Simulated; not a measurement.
# AgO2, PBE: a self-consistent calculation at fixed positions

Program: an electronic-structure code (development build), plane waves with its own PAW datasets. The cell is a crystal's, with a point defect. It was generated, and needn't be a real material.

## Input

Lengths are in Å, energies in eV and positions fractional. Keys for the starting density, mixing and convergence are left out.

```yaml
crystal:
  lattice:
    - [1.643908, 2.801477, -0.015556]
    - [-1.641942, 2.800342, -0.016048]
    - [0.000288, -1.902313, 6.356152]
  atoms:
    - { symbol: Ag, position: [0.044686, 0.022905, 0.993262] }
    - { symbol: O, position: [0.101989, 0.074094, 0.33204] }
    - { symbol: O, position: [0.879746, 0.911885, 0.674376] }
kpoints:
  mp_grid: { grid: [6, 6, 3], shift: [0.0, 0.5, 0.0] }
magnetization:
  spin_polarized: false
scf:
  occupations: { method: fermi_dirac }
  lower_state_search: "off"
hamiltonian:
  pseudopotentials: { kind: paw }
  xc: pbe
basis:
  ecutwfc: 420
```

## Result

- Free energy: -8715.6150 eV per cell, -2905.2050 eV per atom (its zero depends on the PAW datasets)
- Energy extrapolated to zero smearing: -8715.4815 eV per cell
- Valence electrons: 31
- k-points at the start of the run: 54
- Spin: not polarised

Electrons near each atom are the smooth valence density's integral over a sphere (radii in Å: Ag 1.40, O 0.95). The spheres may overlap, only waves up to 11 Å⁻¹ are summed, and the values aren't ionic charges.

| Atom | Electrons |
|---|---|
| Ag 1 | 17.91 |
| O 2 | 5.15 |
| O 3 | 5.20 |

Long-wave Fourier components of the smooth valence density, as its integral over the cell times exp(-iG·r), in electrons:

| h k l | d, Å | Re | Im |
|---|---|---|---|
| 0 0 1 | 6.345 | 11.6 | 0.83 |
| 0 0 2 | 3.173 | 8.11 | 1.29 |
| 1 0 0 | 2.802 | 17.6 | -2.92 |
| 0 1 0 | 2.800 | 18.8 | -1.38 |
| 1 1 -1 | 2.775 | 15.8 | -4.67 |
| 1 0 -1 | 2.721 | 12.6 | -3.57 |
| 0 1 -1 | 2.720 | 11.6 | -2.15 |
| 1 1 0 | 2.679 | 13.2 | -4.43 |
| 1 0 1 | 2.430 | 3.58 | -2.72 |
| 0 1 1 | 2.428 | 4.44 | -1.20 |
| 1 1 -2 | 2.426 | 2.25 | -6.10 |
| 1 0 -2 | 2.280 | 2.80 | -4.14 |
| 0 1 -2 | 2.279 | 3.65 | -2.72 |
| 1 1 1 | 2.244 | 2.48 | -4.13 |

This state isn't known to be the ground state.
